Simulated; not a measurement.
# Ge2ReRhTb, PBE: a self-consistent calculation at fixed positions

Program: an electronic-structure code (development build), plane waves with its own PAW datasets. The cell is a crystal's, with a point defect. It was generated, and needn't be a real material.

## Input

Lengths are in Å, energies in eV and positions fractional. Keys for the starting density, mixing and convergence are left out.

```yaml
crystal:
  lattice:
    - [-0.00237, 4.081811, -0.000623]
    - [4.144436, -0.00237, 0.02014]
    - [2.045895, 2.040498, -5.153853]
  atoms:
    - { symbol: Ge, position: [0.380007, 0.367857, 0.27707] }
    - { symbol: Ge, position: [0.661999, 0.632955, 0.739749] }
    - { symbol: Re, position: [0.753988, 0.301098, 0.443736] }
    - { symbol: Rh, position: [0.265673, 0.800846, 0.443248] }
    - { symbol: Tb, position: [0.005605, 0.969369, 0.975835] }
kpoints:
  mp_grid: { grid: [5, 5, 4], shift: [0.0, 0.5, 0.5] }
magnetization:
  spin_polarized: false
scf:
  occupations: { method: fermi_dirac }
  lower_state_search: "off"
hamiltonian:
  pseudopotentials: { kind: paw }
  xc: pbe
basis:
  ecutwfc: 420
```

## Result

- Free energy: -35799.5786 eV per cell, -7159.9157 eV per atom (its zero depends on the PAW datasets)
- Energy extrapolated to zero smearing: -35799.1459 eV per cell
- Valence electrons: 79
- k-points at the start of the run: 50
- Spin: not polarised

Electrons near each atom are the smooth valence density's integral over a sphere (radii in Å: Ge 1.40, Re 1.40, Rh 1.40, Tb 1.40). The spheres may overlap, only waves up to 11 Å⁻¹ are summed, and the values aren't ionic charges.

| Atom | Electrons |
|---|---|
| Ge 1 | 14.48 |
| Ge 2 | 13.28 |
| Re 3 | 14.16 |
| Rh 4 | 16.72 |
| Tb 5 | 16.88 |

Long-wave Fourier components of the smooth valence density, as its integral over the cell times exp(-iG·r), in electrons:

| h k l | d, Å | Re | Im |
|---|---|---|---|
| 0 0 1 | 5.163 | -12.3 | -6.77 |
| 0 1 0 | 3.859 | -0.56 | 4.99 |
| 0 1 1 | 3.833 | -1.33 | 3.05 |
| 1 0 1 | 3.796 | -1.26 | 6.91 |
| 1 0 0 | 3.796 | -1.05 | -0.99 |
| 1 -1 0 | 2.910 | 12.1 | -9.74 |
| 1 1 1 | 2.906 | 11.1 | 0.49 |
| 0 1 -1 | 2.661 | 23.6 | -0.75 |
| 0 1 2 | 2.635 | 22.9 | 5.64 |
| 1 0 2 | 2.632 | 24.9 | -2.93 |
| 1 0 -1 | 2.631 | 26.9 | -1.13 |
| 0 0 2 | 2.582 | 4.76 | 15.4 |
| 1 -1 1 | 2.543 | 21.9 | 8.54 |
| 1 1 0 | 2.540 | 22.1 | -4.05 |

This state isn't known to be the ground state.
